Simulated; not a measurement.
# Ni4PAs3, PBEsol: a self-consistent calculation at fixed positions

Program: an electronic-structure code (development build), plane waves with its own PAW datasets. The cell is a crystal's, with a point defect. It was generated, and needn't be a real material.

## Input

Lengths are in Å, energies in eV and positions fractional. Keys for the starting density, mixing and convergence are left out.

```yaml
crystal:
  lattice:
    - [6.050902, 0.001958, -0.010049]
    - [0.001844, 5.68516, 0.001408]
    - [-0.006109, 0.000909, 3.671415]
  atoms:
    - { symbol: Ni, position: [0.212869, 0.015229, 0.163553] }
    - { symbol: Ni, position: [0.769414, 0.967264, 0.784265] }
    - { symbol: Ni, position: [0.70652, 0.538032, 0.74485] }
    - { symbol: Ni, position: [0.291156, 0.570046, 0.297018] }
    - { symbol: P, position: [0.608384, 0.187962, 0.247471] }
    - { symbol: As, position: [0.416989, 0.816117, 0.726948] }
    - { symbol: As, position: [0.118876, 0.354491, 0.736032] }
    - { symbol: As, position: [0.947665, 0.697612, 0.206628] }
kpoints:
  mp_grid: { grid: [3, 3, 5], shift: [0.0, 0.0, 0.5] }
magnetization:
  spin_polarized: false
scf:
  occupations: { method: fermi_dirac }
  lower_state_search: "off"
hamiltonian:
  pseudopotentials: { kind: paw }
  xc: pbesol
basis:
  ecutwfc: 420
```

## Result

- Free energy: -38398.9806 eV per cell, -4799.8726 eV per atom (its zero depends on the PAW datasets)
- Energy extrapolated to zero smearing: -38398.8844 eV per cell
- Valence electrons: 122
- k-points at the start of the run: 23
- Spin: not polarised

Electrons near each atom are the smooth valence density's integral over a sphere (radii in Å: Ni 1.38, P 1.39, As 1.40). The spheres may overlap, only waves up to 11 Å⁻¹ are summed, and the values aren't ionic charges.

| Atom | Electrons |
|---|---|
| Ni 1 | 17.67 |
| Ni 2 | 17.77 |
| Ni 3 | 17.61 |
| Ni 4 | 18.06 |
| P 5 | 4.25 |
| As 6 | 14.33 |
| As 7 | 14.01 |
| As 8 | 14.24 |

Long-wave Fourier components of the smooth valence density, as its integral over the cell times exp(-iG·r), in electrons:

| h k l | d, Å | Re | Im |
|---|---|---|---|
| 1 0 0 | 6.051 | 4.96 | -8.69 |
| 0 1 0 | 5.685 | -3.92 | 23.3 |
| 1 1 0 | 4.145 | -5.69 | -5.14 |
| 1 -1 0 | 4.142 | 3.61 | 7.33 |
| 0 0 1 | 3.671 | 6.50 | 11.4 |
| 1 0 -1 | 3.143 | 41.2 | 12.5 |
| 1 0 1 | 3.134 | -28.4 | -8.97 |
| 0 1 1 | 3.085 | 18.1 | 0.37 |
| 0 1 -1 | 3.083 | 8.28 | -0.35 |
| 2 0 0 | 3.025 | -34.9 | -0.11 |
| 0 2 0 | 2.843 | 27.6 | -4.05 |
| 1 -1 -1 | 2.751 | 28.1 | -15.0 |
| 1 1 -1 | 2.751 | -20.8 | 10.4 |
| 1 1 1 | 2.746 | 15.5 | -16.2 |

This state isn't known to be the ground state.
